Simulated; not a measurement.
# P, r2SCAN: a self-consistent calculation at fixed positions

Program: an electronic-structure code (development build), plane waves with its own PAW datasets. The system is an isolated atom, molecule or cluster in a periodic box.

## Input

Lengths are in Å, energies in eV and positions fractional. Keys for the starting density, mixing and convergence are left out.

```yaml
crystal:
  lattice:
    - [9.716806, 0.0, 0.0]
    - [0.0, 9.716806, 0.0]
    - [0.0, 0.0, 9.716806]
  atoms:
    - { symbol: P, position: [0.5, 0.5, 0.5], spin: 3.0 }
kpoints:
  mp_grid: { grid: [1, 1, 1], shift: [0.0, 0.0, 0.0] }
magnetization:
  spin_polarized: true
scf:
  occupations: { method: fermi_dirac, width: 0.019 }
hamiltonian:
  pseudopotentials: { kind: paw }
  xc: r2scan
basis:
  ecutwfc: 500
```

## Result

- Free energy: -755.7784 eV per cell, -755.7784 eV per atom (its zero depends on the PAW datasets)
- Energy extrapolated to zero smearing: -755.7784 eV per cell
- Valence electrons: 5
- k-points at the start of the run: 1
- Spin: collinear
- Total spin moment of the cell: about 3.0 μB

Electrons near each atom are the smooth valence density's integral over a sphere (radii in Å: P 1.39). The spheres may overlap, only waves up to 11 Å⁻¹ are summed, and the values aren't ionic charges. The spin moments are the program's own, from other spheres that don't overlap.

| Atom | Electrons | Spin moment, μB |
|---|---|---|
| P 1 | 3.74 | 3.00 |

Long-wave Fourier components of the smooth valence density, as its integral over the cell times exp(-iG·r), in electrons:

| h k l | d, Å | Re | Im |
|---|---|---|---|
| 0 0 1 | 9.717 | -4.49 | 0.00 |
| 0 1 0 | 9.717 | -4.49 | 0.00 |
| 1 0 0 | 9.717 | -4.49 | 0.00 |
| 0 1 1 | 6.871 | 4.04 | 0.00 |
| 0 1 -1 | 6.871 | 4.04 | 0.00 |
| 1 0 1 | 6.871 | 4.04 | 0.00 |
| 1 0 -1 | 6.871 | 4.04 | 0.00 |
| 1 1 0 | 6.871 | 4.04 | 0.00 |
| 1 -1 0 | 6.871 | 4.04 | 0.00 |
| 1 1 1 | 5.610 | -3.64 | 0.00 |
| 1 1 -1 | 5.610 | -3.64 | 0.00 |
| 1 -1 1 | 5.610 | -3.64 | 0.00 |
| 1 -1 -1 | 5.610 | -3.64 | 0.00 |
| 0 0 2 | 4.858 | 3.28 | 0.00 |

This state isn't known to be the ground state.
